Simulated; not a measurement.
# Mn4Cl4, r2SCAN: a self-consistent calculation at fixed positions

Program: an electronic-structure code (development build), plane waves with its own PAW datasets. The cell is a known structure type with other elements put in, at an estimated volume. It was generated, and needn't be a real material.

## Input

Lengths are in Å, energies in eV and positions fractional. Keys for the starting density, mixing and convergence are left out.

```yaml
crystal:
  lattice:
    - [3.701557, 0.0, 0.0]
    - [0.0, 6.347182, 0.0]
    - [-0.055426, 0.0, 6.230057]
  atoms:
    - { symbol: Mn, position: [0.132, 0.5019, 0.45797] }
    - { symbol: Mn, position: [0.632, 0.0019, 0.45797] }
    - { symbol: Mn, position: [0.132, 0.4981, 0.95798] }
    - { symbol: Mn, position: [0.632, 0.9981, 0.95797] }
    - { symbol: Cl, position: [0.13069, 0.16775, 0.70856] }
    - { symbol: Cl, position: [0.63069, 0.66775, 0.70856] }
    - { symbol: Cl, position: [0.13069, 0.83225, 0.20856] }
    - { symbol: Cl, position: [0.63069, 0.33225, 0.20856] }
kpoints:
  mp_grid: { grid: [5, 3, 3], shift: [0.5, 0.0, 0.0] }
magnetization:
  spin_polarized: false
scf:
  occupations: { method: fermi_dirac }
  lower_state_search: "off"
hamiltonian:
  pseudopotentials: { kind: paw }
  xc: r2scan
basis:
  ecutwfc: 500
```

## Result

- Free energy: -19942.4746 eV per cell, -2492.8093 eV per atom (its zero depends on the PAW datasets)
- Energy extrapolated to zero smearing: -19942.3905 eV per cell
- Valence electrons: 88
- k-points at the start of the run: 16
- Spin: not polarised

Electrons near each atom are the smooth valence density's integral over a sphere (radii in Å: Mn 1.40, Cl 1.28). The spheres may overlap, only waves up to 11 Å⁻¹ are summed, and the values aren't ionic charges.

| Atom | Electrons |
|---|---|
| Mn 1 | 14.07 |
| Mn 2 | 14.07 |
| Mn 3 | 14.07 |
| Mn 4 | 14.07 |
| Cl 5 | 6.27 |
| Cl 6 | 6.27 |
| Cl 7 | 6.27 |
| Cl 8 | 6.27 |

Long-wave Fourier components of the smooth valence density, as its integral over the cell times exp(-iG·r), in electrons:

| h k l | d, Å | Re | Im |
|---|---|---|---|
| 1 1 0 | 3.197 | -24.2 | 26.5 |
| 1 -1 0 | 3.197 | -24.2 | 26.5 |
| 0 2 0 | 3.174 | 35.5 | 0.00 |
| 0 0 2 | 3.115 | 24.3 | 14.3 |
| 1 1 -1 | 2.854 | -5.63 | 9.54 |
| 1 -1 -1 | 2.854 | 5.63 | -9.54 |
| 1 1 1 | 2.836 | 9.01 | -6.23 |
| 1 -1 1 | 2.836 | -9.01 | 6.23 |
| 0 2 1 | 2.828 | 10.1 | 3.71 |
| 0 2 -1 | 2.828 | -10.1 | 3.71 |
| 1 1 -2 | 2.240 | -8.04 | 36.9 |
| 1 -1 -2 | 2.240 | -8.04 | 36.9 |
| 0 2 2 | 2.223 | 32.5 | 18.9 |
| 0 2 -2 | 2.223 | 32.5 | -18.9 |

This state isn't known to be the ground state.
